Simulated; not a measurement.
# Se2Li2Si2BaB6, a composed functional: a self-consistent calculation at fixed positions

Program: an electronic-structure code (development build), plane waves with its own PAW datasets. The cell is a stack of two films. It was generated, and needn't be a real material.

## Input

Lengths are in Å, energies in eV and positions fractional. Keys for the starting density, mixing and convergence are left out.

```yaml
crystal:
  lattice:
    - [4.246541, -0.080684, 0.074212]
    - [-0.080684, 4.545911, -0.005368]
    - [0.200313, -0.014489, 11.943496]
  atoms:
    - { symbol: Se, position: [0.308754, 0.554105, 0.083708] }
    - { symbol: Se, position: [0.826729, 0.087848, 0.359319] }
    - { symbol: Li, position: [0.814395, 0.063775, 0.080112] }
    - { symbol: Li, position: [0.338194, 0.60587, 0.362817] }
    - { symbol: Si, position: [0.28858, 0.101099, 0.219034] }
    - { symbol: Si, position: [0.857557, 0.562101, 0.502257] }
    - { symbol: Ba, position: [0.246126, 0.712386, 0.661579] }
    - { symbol: B, position: [0.718312, 0.924069, 0.818577] }
    - { symbol: B, position: [0.709536, 0.204146, 0.708805] }
    - { symbol: B, position: [0.777124, 0.49805, 0.804055] }
    - { symbol: B, position: [0.791261, 0.181002, 0.906843] }
    - { symbol: B, position: [0.502569, 0.224178, 0.819242] }
    - { symbol: B, position: [0.051469, 0.180714, 0.820689] }
kpoints:
  mp_grid: { grid: [4, 4, 2], shift: [0.0, 0.5, 0.5] }
magnetization:
  spin_polarized: false
scf:
  occupations: { method: gaussian, width: 0.0346 }
  lower_state_search: "off"
hamiltonian:
  pseudopotentials: { kind: paw }
  xc: { exchange: { b88: 0.1, rpbe: 0.9 }, correlation: pbe }
basis:
  ecutwfc: 420
```

## Result

- Free energy: -19537.2207 eV per cell, -1502.8631 eV per atom (its zero depends on the PAW datasets)
- Energy extrapolated to zero smearing: -19537.2200 eV per cell
- Valence electrons: 74
- k-points at the start of the run: 16
- Spin: not polarised

Electrons near each atom are the smooth valence density's integral over a sphere (radii in Å: Se 1.40, Li 1.40, Si 1.40, Ba 1.40, B 1.15). The spheres may overlap, only waves up to 11 Å⁻¹ are summed, and the values aren't ionic charges.

| Atom | Electrons |
|---|---|
| Se 1 | 14.79 |
| Se 2 | 14.88 |
| Li 3 | 2.61 |
| Li 4 | 2.59 |
| Si 5 | 3.00 |
| Si 6 | 3.02 |
| Ba 7 | 7.53 |
| B 8 | 3.38 |
| B 9 | 3.16 |
| B 10 | 3.17 |
| B 11 | 3.59 |
| B 12 | 3.75 |
| B 13 | 3.35 |

Long-wave Fourier components of the smooth valence density, as its integral over the cell times exp(-iG·r), in electrons:

| h k l | d, Å | Re | Im |
|---|---|---|---|
| 0 0 1 | 11.938 | 2.68 | -4.20 |
| 0 0 2 | 5.969 | -5.59 | 2.51 |
| 0 1 0 | 4.544 | -0.26 | -3.80 |
| 0 1 -1 | 4.248 | -7.97 | 3.05 |
| 0 1 1 | 4.244 | -13.2 | -2.77 |
| 1 0 0 | 4.243 | 1.78 | 0.84 |
| 1 0 1 | 4.042 | -8.18 | -12.8 |
| 0 0 3 | 3.979 | 8.76 | -21.7 |
| 1 0 -1 | 3.955 | -6.08 | -9.67 |
| 0 1 -2 | 3.618 | -23.5 | -14.2 |
| 0 1 2 | 3.613 | 5.06 | 23.5 |
| 1 0 2 | 3.515 | -24.6 | 3.12 |
| 1 0 -2 | 3.404 | 22.4 | -12.7 |
| 1 -1 0 | 3.159 | -6.02 | 25.3 |

This state isn't known to be the ground state.
